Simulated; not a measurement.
# MgCd, PBE: a self-consistent calculation at fixed positions

Program: an electronic-structure code (development build), plane waves with its own PAW datasets. The cell is a known structure type with other elements put in, then strained and with its atoms displaced. It was generated, and needn't be a real material.

## Input

Lengths are in Å, energies in eV and positions fractional. Keys for the starting density, mixing and convergence are left out.

```yaml
crystal:
  lattice:
    - [3.55211, -0.022679, -0.023162]
    - [-0.022679, 3.481033, 0.005719]
    - [-0.023162, 0.005719, 3.657939]
  atoms:
    - { symbol: Mg, position: [0.488465, 0.451772, 0.427548] }
    - { symbol: Cd, position: [0.990749, 0.093577, 0.972484] }
kpoints:
  mp_grid: { grid: [5, 5, 5], shift: [0.5, 0.5, 0.0] }
magnetization:
  spin_polarized: false
scf:
  occupations: { method: gaussian, width: 0.0155 }
  lower_state_search: "off"
hamiltonian:
  pseudopotentials: { kind: paw }
  xc: pbe
basis:
  ecutwfc: 420
```

## Result

- Free energy: -10178.1584 eV per cell, -5089.0792 eV per atom (its zero depends on the PAW datasets)
- Energy extrapolated to zero smearing: -10178.1583 eV per cell
- Valence electrons: 30
- k-points at the start of the run: 63
- Spin: not polarised

Electrons near each atom are the smooth valence density's integral over a sphere (radii in Å: Mg 1.40, Cd 1.40). The spheres may overlap, only waves up to 11 Å⁻¹ are summed, and the values aren't ionic charges.

| Atom | Electrons |
|---|---|
| Mg 1 | 8.88 |
| Cd 2 | 18.77 |

Long-wave Fourier components of the smooth valence density, as its integral over the cell times exp(-iG·r), in electrons:

| h k l | d, Å | Re | Im |
|---|---|---|---|
| 0 0 1 | 3.658 | 8.01 | -0.79 |
| 1 0 0 | 3.552 | 7.31 | 0.31 |
| 0 1 0 | 3.481 | 5.08 | -10.5 |
| 1 0 -1 | 2.565 | 17.9 | -3.81 |
| 1 0 1 | 2.532 | 17.1 | 5.96 |
| 0 1 1 | 2.525 | 15.4 | -0.26 |
| 0 1 -1 | 2.518 | 14.9 | -9.05 |
| 1 -1 0 | 2.502 | 15.6 | 5.52 |
| 1 1 0 | 2.470 | 15.9 | -3.45 |
| 1 -1 -1 | 2.076 | 4.01 | 8.13 |
| 1 -1 1 | 2.054 | 0.78 | 5.64 |
| 1 1 -1 | 2.054 | 1.41 | -5.69 |
| 1 1 1 | 2.041 | 4.90 | -7.61 |
| 0 0 2 | 1.829 | 11.0 | 7.07 |

This state isn't known to be the ground state.
